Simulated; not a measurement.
# CsSbF6, a composed functional: a self-consistent calculation at fixed positions

Program: an electronic-structure code (development build), plane waves with its own PAW datasets. The cell is strained, with displaced atoms. It was generated, and needn't be a real material.

## Input

Lengths are in Å, energies in eV and positions fractional. Keys for the starting density, mixing and convergence are left out.

```yaml
crystal:
  lattice:
    - [3.922114, 2.35989, 2.864722]
    - [-3.884539, 2.402274, 2.775675]
    - [0.055494, -4.688753, 2.75937]
  atoms:
    - { symbol: Cs, position: [0.505121, 0.49722, 0.49924] }
    - { symbol: Sb, position: [0.991896, 0.992913, 0.993136] }
    - { symbol: F, position: [0.196513, 0.280097, 0.91638] }
    - { symbol: F, position: [0.918849, 0.202105, 0.282004] }
    - { symbol: F, position: [0.284048, 0.912307, 0.197651] }
    - { symbol: F, position: [0.807589, 0.712135, 0.083671] }
    - { symbol: F, position: [0.086592, 0.804401, 0.721446] }
    - { symbol: F, position: [0.712204, 0.081475, 0.798704] }
kpoints:
  mp_grid: { grid: [4, 4, 4], shift: [0.0, 0.0, 0.0] }
magnetization:
  spin_polarized: false
scf:
  occupations: { method: fermi_dirac }
  lower_state_search: "off"
hamiltonian:
  pseudopotentials: { kind: paw }
  xc: { exchange: { pbe: 0.65, rpbe: 0.35 }, correlation: lyp }
basis:
  ecutwfc: 420
```

## Result

- Free energy: -17017.3019 eV per cell, -2127.1627 eV per atom (its zero depends on the PAW datasets)
- Energy extrapolated to zero smearing: -17017.3019 eV per cell
- Valence electrons: 66
- k-points at the start of the run: 36
- Spin: not polarised

Electrons near each atom are the smooth valence density's integral over a sphere (radii in Å: Cs 1.40, Sb 1.40, F 0.96). The spheres may overlap, only waves up to 11 Å⁻¹ are summed, and the values aren't ionic charges.

| Atom | Electrons |
|---|---|
| Cs 1 | 6.67 |
| Sb 2 | 14.38 |
| F 3 | 6.71 |
| F 4 | 6.73 |
| F 5 | 6.72 |
| F 6 | 6.73 |
| F 7 | 6.78 |
| F 8 | 6.74 |

Long-wave Fourier components of the smooth valence density, as its integral over the cell times exp(-iG·r), in electrons:

| h k l | d, Å | Re | Im |
|---|---|---|---|
| 0 0 1 | 5.362 | 18.7 | 0.52 |
| 1 0 0 | 5.359 | 18.6 | 0.46 |
| 0 1 0 | 5.285 | 18.4 | 0.46 |
| 0 1 -1 | 4.054 | 14.9 | -0.24 |
| 1 0 -1 | 4.015 | 15.3 | -0.03 |
| 1 -1 0 | 3.902 | 14.2 | -0.48 |
| 1 1 0 | 3.638 | 14.6 | 0.48 |
| 1 0 1 | 3.600 | 15.0 | 0.27 |
| 0 1 1 | 3.529 | 14.3 | 1.64 |
| 1 1 -1 | 3.278 | 12.2 | 0.51 |
| 1 -1 1 | 3.190 | 11.9 | 0.30 |
| 1 -1 -1 | 3.122 | 11.8 | -0.83 |
| 1 1 1 | 2.799 | -19.6 | 1.10 |
| 0 0 2 | 2.681 | -2.48 | 0.72 |

This state isn't known to be the ground state.
